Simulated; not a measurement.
# Ba4S6, r2SCAN: a self-consistent calculation at fixed positions

Program: an electronic-structure code (development build), plane waves with its own PAW datasets. The cell is disordered. It was generated, and needn't be a real material.

## Input

Lengths are in Å, energies in eV and positions fractional. Keys for the starting density, mixing and convergence are left out.

```yaml
crystal:
  lattice:
    - [5.575274, 0.726721, -0.632343]
    - [0.457609, 7.860204, -0.899262]
    - [0.306218, 0.617755, 6.977308]
  atoms:
    - { symbol: Ba, position: [0.141329, 0.60165, 0.862062] }
    - { symbol: Ba, position: [0.576942, 0.960188, 0.802415] }
    - { symbol: S, position: [0.378297, 0.669255, 0.265002] }
    - { symbol: S, position: [0.271934, 0.232056, 0.245485] }
    - { symbol: S, position: [0.081084, 0.999567, 0.986371] }
    - { symbol: S, position: [0.585753, 0.270701, 0.514143] }
    - { symbol: S, position: [0.291954, 0.966935, 0.4148] }
    - { symbol: S, position: [0.143402, 0.494086, 0.430286] }
    - { symbol: Ba, position: [0.729403, 0.344582, 0.097709] }
    - { symbol: Ba, position: [0.82331, 0.846442, 0.307993] }
kpoints:
  mp_grid: { grid: [3, 3, 3], shift: [0.0, 0.5, 0.0] }
magnetization:
  spin_polarized: false
scf:
  occupations: { method: fermi_dirac }
  lower_state_search: "off"
hamiltonian:
  pseudopotentials: { kind: paw }
  xc: r2scan
basis:
  ecutwfc: 500
```

## Result

- Free energy: -29300.4037 eV per cell, -2930.0404 eV per atom (its zero depends on the PAW datasets)
- Energy extrapolated to zero smearing: -29300.2859 eV per cell
- Valence electrons: 76
- k-points at the start of the run: 14
- Spin: not polarised

Electrons near each atom are the smooth valence density's integral over a sphere (radii in Å: Ba 1.40, S 1.32). The spheres may overlap, only waves up to 11 Å⁻¹ are summed, and the values aren't ionic charges.

| Atom | Electrons |
|---|---|
| Ba 1 | 7.36 |
| Ba 2 | 7.38 |
| S 3 | 5.24 |
| S 4 | 5.19 |
| S 5 | 5.31 |
| S 6 | 5.15 |
| S 7 | 5.24 |
| S 8 | 5.23 |
| Ba 9 | 7.38 |
| Ba 10 | 7.41 |

Long-wave Fourier components of the smooth valence density, as its integral over the cell times exp(-iG·r), in electrons:

| h k l | d, Å | Re | Im |
|---|---|---|---|
| 0 1 0 | 7.769 | 4.12 | 1.77 |
| 0 0 1 | 6.999 | 1.51 | -12.9 |
| 1 0 0 | 5.539 | -1.77 | -5.29 |
| 0 1 -1 | 5.232 | 2.34 | -2.18 |
| 0 1 1 | 5.169 | -1.89 | 2.76 |
| 1 1 0 | 4.997 | -0.02 | 9.41 |
| 1 0 -1 | 4.461 | 6.69 | 4.03 |
| 1 0 1 | 4.235 | 3.83 | 1.92 |
| 1 1 -1 | 4.179 | 10.4 | -0.47 |
| 1 -1 0 | 4.143 | -7.33 | -1.03 |
| 1 1 1 | 3.963 | 1.99 | -7.25 |
| 0 2 0 | 3.884 | 4.11 | 5.57 |
| 1 -1 -1 | 3.619 | 2.09 | 9.72 |
| 1 2 0 | 3.521 | -7.88 | -8.67 |

This state isn't known to be the ground state.
